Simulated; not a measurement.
# Nb2H4, r2SCAN: a self-consistent calculation at fixed positions

Program: an electronic-structure code (development build), plane waves with its own PAW datasets. The cell is strained, with displaced atoms. It was generated, and needn't be a real material.

## Input

Lengths are in Å, energies in eV and positions fractional. Keys for the starting density, mixing and convergence are left out.

```yaml
crystal:
  lattice:
    - [-2.336695, 4.33451, 2.146848]
    - [2.429433, 5.4e-05, 2.239478]
    - [2.503592, 2.287755, -0.074104]
  atoms:
    - { symbol: Nb, position: [0.019551, 0.064013, 0.936926] }
    - { symbol: Nb, position: [0.48913, 0.540703, 0.985676] }
    - { symbol: H, position: [0.126666, 0.426611, 0.287985] }
    - { symbol: H, position: [0.617232, 0.892095, 0.233002] }
    - { symbol: H, position: [0.390529, 0.104282, 0.760993] }
    - { symbol: H, position: [0.901352, 0.673078, 0.730056] }
kpoints:
  mp_grid: { grid: [4, 6, 6], shift: [0.0, 0.5, 0.0] }
magnetization:
  spin_polarized: false
scf:
  occupations: { method: fermi_dirac }
  lower_state_search: "off"
hamiltonian:
  pseudopotentials: { kind: paw }
  xc: r2scan
basis:
  ecutwfc: 500
```

## Result

- Free energy: -9192.0796 eV per cell, -1532.0133 eV per atom (its zero depends on the PAW datasets)
- Energy extrapolated to zero smearing: -9192.0397 eV per cell
- Valence electrons: 30
- k-points at the start of the run: 72
- Spin: not polarised

Electrons near each atom are the smooth valence density's integral over a sphere (radii in Å: Nb 1.40, H 0.66). The spheres may overlap, only waves up to 11 Å⁻¹ are summed, and the values aren't ionic charges.

| Atom | Electrons |
|---|---|
| Nb 1 | 11.48 |
| Nb 2 | 11.46 |
| H 3 | 0.78 |
| H 4 | 0.73 |
| H 5 | 0.79 |
| H 6 | 0.74 |

Long-wave Fourier components of the smooth valence density, as its integral over the cell times exp(-iG·r), in electrons:

| h k l | d, Å | Re | Im |
|---|---|---|---|
| 1 0 0 | 5.146 | -0.05 | -2.07 |
| 0 1 1 | 2.913 | 0.31 | 1.41 |
| 1 0 1 | 2.785 | -0.39 | 0.85 |
| 0 0 1 | 2.763 | 11.6 | 2.98 |
| 0 1 0 | 2.752 | -0.15 | -0.55 |
| 1 -1 0 | 2.652 | 10.7 | 3.45 |
| 1 1 1 | 2.641 | 11.5 | -1.35 |
| 2 0 0 | 2.573 | 11.2 | -0.63 |
| 1 -1 -1 | 2.441 | 8.03 | 0.36 |
| 1 1 0 | 2.251 | 6.42 | -2.73 |
| 2 0 1 | 2.223 | 6.77 | 1.97 |
| 1 0 -1 | 2.190 | -0.83 | -2.07 |
| 2 -1 0 | 2.095 | 0.36 | -0.82 |
| 2 1 1 | 2.023 | -0.10 | -1.19 |

This state isn't known to be the ground state.
